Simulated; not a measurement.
# NiMn3N, HSE06: a self-consistent calculation at fixed positions

Program: an electronic-structure code (development build), plane waves with its own PAW datasets. The cell matches entry 1009044 of the Crystallography Open Database, at 1.049 times its volume per atom.

## Input

Lengths are in Å, energies in eV and positions fractional. Keys for the starting density, mixing and convergence are left out.

```yaml
crystal:
  lattice:
    - [3.948703, 0.0, 0.0]
    - [0.0, 3.948703, 0.0]
    - [0.0, 0.0, 3.948703]
  atoms:
    - { symbol: Ni, position: [0.0, 0.0, 0.0] }
    - { symbol: Mn, position: [0.0, 0.5, 0.5] }
    - { symbol: Mn, position: [0.5, 0.0, 0.5] }
    - { symbol: Mn, position: [0.5, 0.5, 0.0] }
    - { symbol: "N", position: [0.5, 0.5, 0.5] }
kpoints:
  mp_grid: { grid: [3, 3, 3], shift: [0, 0, 0] }
magnetization:
  spin_polarized: false
scf:
  occupations: { method: fermi_dirac, width: 0.1245 }
hamiltonian:
  pseudopotentials: { kind: paw }
  xc: hse06
basis:
  ecutwfc: 420
```

## Result

The hybrid ran on the mesh above. Its free energy and density were then corrected to a 5×5×5 mesh, by adding the change that a PBE run showed between the two meshes.

- Free energy: -17908.0425 eV per cell, -3581.6085 eV per atom (its zero depends on the PAW datasets)
- Valence electrons: 68
- k-points at the start of the run: 4
- Spin: not polarised

Electrons near each atom are the smooth valence density's integral over a sphere (radii in Å: Ni 1.38, Mn 1.40, N 1.02). The spheres may overlap, only waves up to 11 Å⁻¹ are summed, and the values aren't ionic charges.

| Atom | Electrons |
|---|---|
| Ni 1 | 17.44 |
| Mn 2 | 14.72 |
| Mn 3 | 14.72 |
| Mn 4 | 14.72 |
| N 5 | 5.08 |

Long-wave Fourier components of the smooth valence density, as its integral over the cell times exp(-iG·r), in electrons:

| h k l | d, Å | Re | Im |
|---|---|---|---|
| 0 0 1 | 3.949 | -0.56 | 0.00 |
| 0 1 0 | 3.949 | -0.56 | 0.00 |
| 1 0 0 | 3.949 | -0.56 | 0.00 |
| 0 1 1 | 2.792 | 6.35 | 0.00 |
| 0 1 -1 | 2.792 | 6.35 | 0.00 |
| 1 0 1 | 2.792 | 6.35 | 0.00 |
| 1 0 -1 | 2.792 | 6.35 | 0.00 |
| 1 1 0 | 2.792 | 6.35 | 0.00 |
| 1 -1 0 | 2.792 | 6.35 | 0.00 |
| 1 1 1 | 2.280 | 34.3 | 0.00 |
| 1 1 -1 | 2.280 | 34.3 | 0.00 |
| 1 -1 1 | 2.280 | 34.3 | 0.00 |
| 1 -1 -1 | 2.280 | 34.3 | 0.00 |
| 0 0 2 | 1.974 | 34.6 | 0.00 |

This state isn't known to be the ground state.
